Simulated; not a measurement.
# Si2Ni4Mg2Se8, r2SCAN: a self-consistent calculation at fixed positions

Program: an electronic-structure code (development build), plane waves with its own PAW datasets. The cell is a known structure type with other elements put in, at an estimated volume. It was generated, and needn't be a real material.

## Input

Lengths are in Å, energies in eV and positions fractional. Keys for the starting density, mixing and convergence are left out.

```yaml
crystal:
  lattice:
    - [7.889569, 0.0, 0.0]
    - [0.0, 6.742789, 0.0]
    - [0.0, 0.0, 6.455102]
  atoms:
    - { symbol: Si, position: [0.0, 0.3233, 0.0018] }
    - { symbol: Si, position: [0.5, 0.6767, 0.5018] }
    - { symbol: Ni, position: [0.25326, 0.17867, 0.4933] }
    - { symbol: Ni, position: [0.24674, 0.82133, 0.9933] }
    - { symbol: Ni, position: [0.74674, 0.17867, 0.4933] }
    - { symbol: Ni, position: [0.75326, 0.82133, 0.9933] }
    - { symbol: Mg, position: [0.0, 0.6538, 0.505] }
    - { symbol: Mg, position: [0.5, 0.3462, 0.005] }
    - { symbol: Se, position: [0.23096, 0.16073, 0.12308] }
    - { symbol: Se, position: [0.26904, 0.83927, 0.62308] }
    - { symbol: Se, position: [0.76904, 0.16073, 0.12308] }
    - { symbol: Se, position: [0.73096, 0.83927, 0.62308] }
    - { symbol: Se, position: [0.0, 0.30609, 0.65144] }
    - { symbol: Se, position: [0.5, 0.69391, 0.15144] }
    - { symbol: Se, position: [0.0, 0.64227, 0.1092] }
    - { symbol: Se, position: [0.5, 0.35773, 0.6092] }
kpoints:
  mp_grid: { grid: [3, 3, 3], shift: [0.5, 0.5, 0.5] }
magnetization:
  spin_polarized: false
scf:
  occupations: { method: methfessel_paxton, width: 0.093 }
  lower_state_search: "off"
hamiltonian:
  pseudopotentials: { kind: paw }
  xc: r2scan
basis:
  ecutwfc: 500
```

## Result

- Free energy: -72344.0561 eV per cell, -4521.5035 eV per atom (its zero depends on the PAW datasets)
- Energy extrapolated to zero smearing: -72344.0555 eV per cell
- Valence electrons: 228
- k-points at the start of the run: 8
- Spin: not polarised

Electrons near each atom are the smooth valence density's integral over a sphere (radii in Å: Si 1.40, Ni 1.38, Mg 1.40, Se 1.40). The spheres may overlap, only waves up to 11 Å⁻¹ are summed, and the values aren't ionic charges.

| Atom | Electrons |
|---|---|
| Si 1 | 3.74 |
| Si 2 | 3.74 |
| Ni 3 | 17.56 |
| Ni 4 | 17.56 |
| Ni 5 | 17.56 |
| Ni 6 | 17.56 |
| Mg 7 | 9.01 |
| Mg 8 | 9.01 |
| Se 9 | 15.26 |
| Se 10 | 15.26 |
| Se 11 | 15.26 |
| Se 12 | 15.26 |
| Se 13 | 15.27 |
| Se 14 | 15.27 |
| Se 15 | 15.28 |
| Se 16 | 15.28 |

Long-wave Fourier components of the smooth valence density, as its integral over the cell times exp(-iG·r), in electrons:

| h k l | d, Å | Re | Im |
|---|---|---|---|
| 0 1 0 | 6.743 | 19.1 | 0.00 |
| 1 1 0 | 5.126 | 0.00 | 0.75 |
| 1 -1 0 | 5.126 | 0.00 | -0.75 |
| 1 0 1 | 4.996 | -0.75 | 0.91 |
| 1 0 -1 | 4.996 | -0.75 | -0.91 |
| 0 1 1 | 4.663 | -0.84 | 37.9 |
| 0 1 -1 | 4.663 | 0.84 | 37.9 |
| 1 1 1 | 4.014 | 3.00 | 0.40 |
| 1 1 -1 | 4.014 | 3.00 | -0.40 |
| 1 -1 1 | 4.014 | 3.00 | 0.40 |
| 1 -1 -1 | 4.014 | 3.00 | -0.40 |
| 2 0 0 | 3.945 | -40.2 | 0.00 |
| 2 1 0 | 3.405 | -81.7 | 0.00 |
| 2 -1 0 | 3.405 | -81.7 | 0.00 |

This state isn't known to be the ground state.
